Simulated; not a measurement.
# F12Sb2Ba, r2SCAN: a self-consistent calculation at fixed positions

Program: an electronic-structure code (development build), plane waves with its own PAW datasets. The cell is a slab in vacuum. It was generated, and needn't be a real material.

## Input

Lengths are in Å, energies in eV and positions fractional. Keys for the starting density, mixing and convergence are left out.

```yaml
crystal:
  lattice:
    - [5.046452, 0.0, 0.0]
    - [-2.122475, -4.303153, 0.0]
    - [0.0, 0.0, 16.54607]
  atoms:
    - { symbol: F, position: [0.534477, 0.977823, 0.270279] }
    - { symbol: Sb, position: [0.351079, 0.6468, 0.212593] }
    - { symbol: Sb, position: [0.633959, 0.053487, 0.447788] }
    - { symbol: F, position: [0.454767, 0.684555, 0.393762] }
    - { symbol: F, position: [0.50533, 0.499779, 0.273461] }
    - { symbol: F, position: [0.523909, 0.495627, 0.037143] }
    - { symbol: F, position: [0.983369, 0.155437, 0.394813] }
    - { symbol: F, position: [0.483953, 0.19256, 0.395131] }
    - { symbol: F, position: [0.180508, 0.854595, 0.153354] }
    - { symbol: F, position: [0.195305, 0.355389, 0.148727] }
    - { symbol: F, position: [0.028779, 0.515485, 0.026709] }
    - { symbol: F, position: [0.637296, 0.807125, 0.151945] }
    - { symbol: F, position: [0.502139, 0.970107, 0.028926] }
    - { symbol: Ba, position: [0.035004, 0.038305, 0.028104] }
    - { symbol: F, position: [0.05272, 0.534405, 0.277451] }
kpoints:
  mp_grid: { grid: [4, 4, 1], shift: [0.5, 0.0, 0.0] }
magnetization:
  spin_polarized: false
scf:
  occupations: { method: fermi_dirac }
  lower_state_search: "off"
hamiltonian:
  pseudopotentials: { kind: paw }
  xc: r2scan
basis:
  ecutwfc: 500
```

## Result

- Free energy: -28667.4889 eV per cell, -1911.1659 eV per atom (its zero depends on the PAW datasets)
- Energy extrapolated to zero smearing: -28667.3268 eV per cell
- Valence electrons: 124
- k-points at the start of the run: 8
- Spin: not polarised

Electrons near each atom are the smooth valence density's integral over a sphere (radii in Å: F 0.96, Sb 1.40, Ba 1.40). The spheres may overlap, only waves up to 11 Å⁻¹ are summed, and the values aren't ionic charges.

| Atom | Electrons |
|---|---|
| F 1 | 6.90 |
| Sb 2 | 17.94 |
| Sb 3 | 15.64 |
| F 4 | 6.80 |
| F 5 | 7.03 |
| F 6 | 6.53 |
| F 7 | 6.78 |
| F 8 | 7.20 |
| F 9 | 6.84 |
| F 10 | 7.03 |
| F 11 | 6.62 |
| F 12 | 7.01 |
| F 13 | 6.55 |
| Ba 14 | 7.46 |
| F 15 | 6.89 |

Long-wave Fourier components of the smooth valence density, as the integral over the cell of the density times exp(-iG·r), in electrons:

| h k l | d, Å | Re | Im |
|---|---|---|---|
| 0 0 1 | 16.546 | 12.1 | -75.2 |
| 0 0 2 | 8.273 | 4.17 | -2.03 |
| 0 0 3 | 5.515 | 5.54 | -21.0 |
| 1 0 0 | 4.526 | -26.6 | -11.0 |
| 1 0 1 | 4.365 | -2.50 | 5.04 |
| 1 0 -1 | 4.365 | 23.9 | -32.4 |
| 0 1 0 | 4.303 | 2.16 | 8.12 |
| 1 -1 0 | 4.174 | -13.5 | 29.8 |
| 0 1 1 | 4.165 | -1.29 | 18.5 |
| 0 1 -1 | 4.165 | -23.4 | 7.08 |
| 0 0 4 | 4.136 | 10.9 | 12.2 |
| 1 -1 1 | 4.047 | 30.1 | 3.64 |
| 1 -1 -1 | 4.047 | -13.2 | -10.9 |
| 1 0 2 | 3.970 | -9.37 | 6.66 |

This state isn't known to be the ground state.
